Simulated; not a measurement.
# OPFH2, r2SCAN: a self-consistent calculation at fixed positions

Program: an electronic-structure code (development build), plane waves with its own PAW datasets. The system is an isolated atom, molecule or cluster in a periodic box.

## Input

Lengths are in Å, energies in eV and positions fractional. Keys for the starting density, mixing and convergence are left out.

```yaml
crystal:
  lattice:
    - [11.671736, 0.0, 0.0]
    - [0.0, 11.866449, 0.0]
    - [0.0, 0.0, 11.852506]
  atoms:
    - { symbol: O, position: [0.511501293, 0.412955614, 0.491448305] }
    - { symbol: P, position: [0.459941099, 0.519964088, 0.572425984] }
    - { symbol: F, position: [0.580155289, 0.453199031, 0.413441402] }
    - { symbol: H, position: [0.419844711, 0.587044386, 0.495821112] }
    - { symbol: H, position: [0.567416398, 0.570199599, 0.586558598] }
kpoints:
  mp_grid: { grid: [1, 1, 1], shift: [0.0, 0.0, 0.0] }
magnetization:
  spin_polarized: false
scf:
  occupations: { method: fermi_dirac }
  lower_state_search: "off"
hamiltonian:
  pseudopotentials: { kind: paw }
  xc: r2scan
basis:
  ecutwfc: 500
```

## Result

- Free energy: -2164.0928 eV per cell, -432.8186 eV per atom (its zero depends on the PAW datasets)
- Energy extrapolated to zero smearing: -2164.0928 eV per cell
- Valence electrons: 20
- k-points at the start of the run: 1
- Spin: not polarised

Electrons near each atom are the smooth valence density's integral over a sphere (radii in Å: O 0.95, P 1.39, F 0.96, H 0.66). The spheres may overlap, only waves up to 11 Å⁻¹ are summed, and the values aren't ionic charges.

| Atom | Electrons |
|---|---|
| O 1 | 5.96 |
| P 2 | 5.56 |
| F 3 | 6.90 |
| H 4 | 0.86 |
| H 5 | 0.77 |

Long-wave Fourier components of the smooth valence density, as its integral over the cell times exp(-iG·r), in electrons:

| h k l | d, Å | Re | Im |
|---|---|---|---|
| 0 1 0 | 11.866 | -17.9 | -3.69 |
| 0 0 1 | 11.852 | -17.7 | -1.40 |
| 1 0 0 | 11.672 | -18.1 | 2.55 |
| 0 1 1 | 8.386 | 14.2 | 4.76 |
| 0 1 -1 | 8.386 | 17.4 | 2.13 |
| 1 1 0 | 8.321 | 17.5 | 1.11 |
| 1 -1 0 | 8.321 | 14.8 | -5.86 |
| 1 0 1 | 8.316 | 18.1 | -1.01 |
| 1 0 -1 | 8.316 | 14.1 | -3.30 |
| 1 1 1 | 6.810 | -16.0 | -2.87 |
| 1 1 -1 | 6.810 | -15.0 | 0.34 |
| 1 -1 1 | 6.810 | -16.4 | 4.75 |
| 1 -1 -1 | 6.810 | -9.81 | 5.82 |
| 0 2 0 | 5.933 | 12.6 | 6.21 |

This state isn't known to be the ground state.
